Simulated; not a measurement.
# CH3, a composed functional: a self-consistent calculation at fixed positions

Program: an electronic-structure code (development build), plane waves with its own PAW datasets. The system is an isolated atom, molecule or cluster in a periodic box.

## Input

Lengths are in Å, energies in eV and positions fractional. Keys for the starting density, mixing and convergence are left out.

```yaml
crystal:
  lattice:
    - [11.078186, 0.0, 0.0]
    - [0.0, 11.282386, 0.0]
    - [0.0, 0.0, 9.883222]
  atoms:
    - { symbol: C, position: [0.507321706, 0.514375383, 0.476414069], spin: 1.0 }
    - { symbol: H, position: [0.423664053, 0.539090683, 0.523585931], spin: 0.0 }
    - { symbol: H, position: [0.576335947, 0.573849769, 0.510912364], spin: 0.0 }
    - { symbol: H, position: [0.529666205, 0.426150231, 0.501930578], spin: 0.0 }
kpoints:
  mp_grid: { grid: [1, 1, 1], shift: [0.0, 0.0, 0.0] }
magnetization:
  spin_polarized: true
scf:
  occupations: { method: fermi_dirac }
hamiltonian:
  pseudopotentials: { kind: paw }
  xc: { exchange: { b88: 0.51, rpw86: 0.49 }, correlation: lyp }
basis:
  ecutwfc: 420
```

## Result

- Free energy: -299.7349 eV per cell, -74.9337 eV per atom (its zero depends on the PAW datasets)
- Energy extrapolated to zero smearing: -299.7349 eV per cell
- Valence electrons: 7
- k-points at the start of the run: 1
- Spin: collinear
- Total spin moment of the cell: about 1.0 μB

Electrons near each atom are the smooth valence density's integral over a sphere (radii in Å: C 1.06, H 0.66). The spheres may overlap, only waves up to 11 Å⁻¹ are summed, and the values aren't ionic charges. The spin moments are the program's own, from other spheres that don't overlap.

| Atom | Electrons | Spin moment, μB |
|---|---|---|
| C 1 | 4.24 | 0.17 |
| H 2 | 0.89 | 0.00 |
| H 3 | 0.89 | 0.00 |
| H 4 | 0.91 | 0.00 |

Long-wave Fourier components of the smooth valence density, as its integral over the cell times exp(-iG·r), in electrons:

| h k l | d, Å | Re | Im |
|---|---|---|---|
| 0 1 0 | 11.282 | -6.51 | 0.58 |
| 1 0 0 | 11.078 | -6.51 | 0.35 |
| 0 0 1 | 9.883 | -6.59 | -0.41 |
| 1 1 0 | 7.905 | 6.03 | -0.80 |
| 1 -1 0 | 7.905 | 6.09 | 0.21 |
| 0 1 1 | 7.434 | 6.14 | -0.16 |
| 0 1 -1 | 7.434 | 6.13 | -0.94 |
| 1 0 1 | 7.375 | 6.19 | 0.07 |
| 1 0 -1 | 7.375 | 6.08 | -0.73 |
| 1 1 1 | 6.173 | -5.75 | 0.37 |
| 1 1 -1 | 6.173 | -5.63 | 1.13 |
| 1 -1 1 | 6.173 | -5.79 | -0.58 |
| 1 -1 -1 | 6.173 | -5.70 | 0.20 |
| 0 2 0 | 5.641 | 5.23 | -1.03 |

This state isn't known to be the ground state.
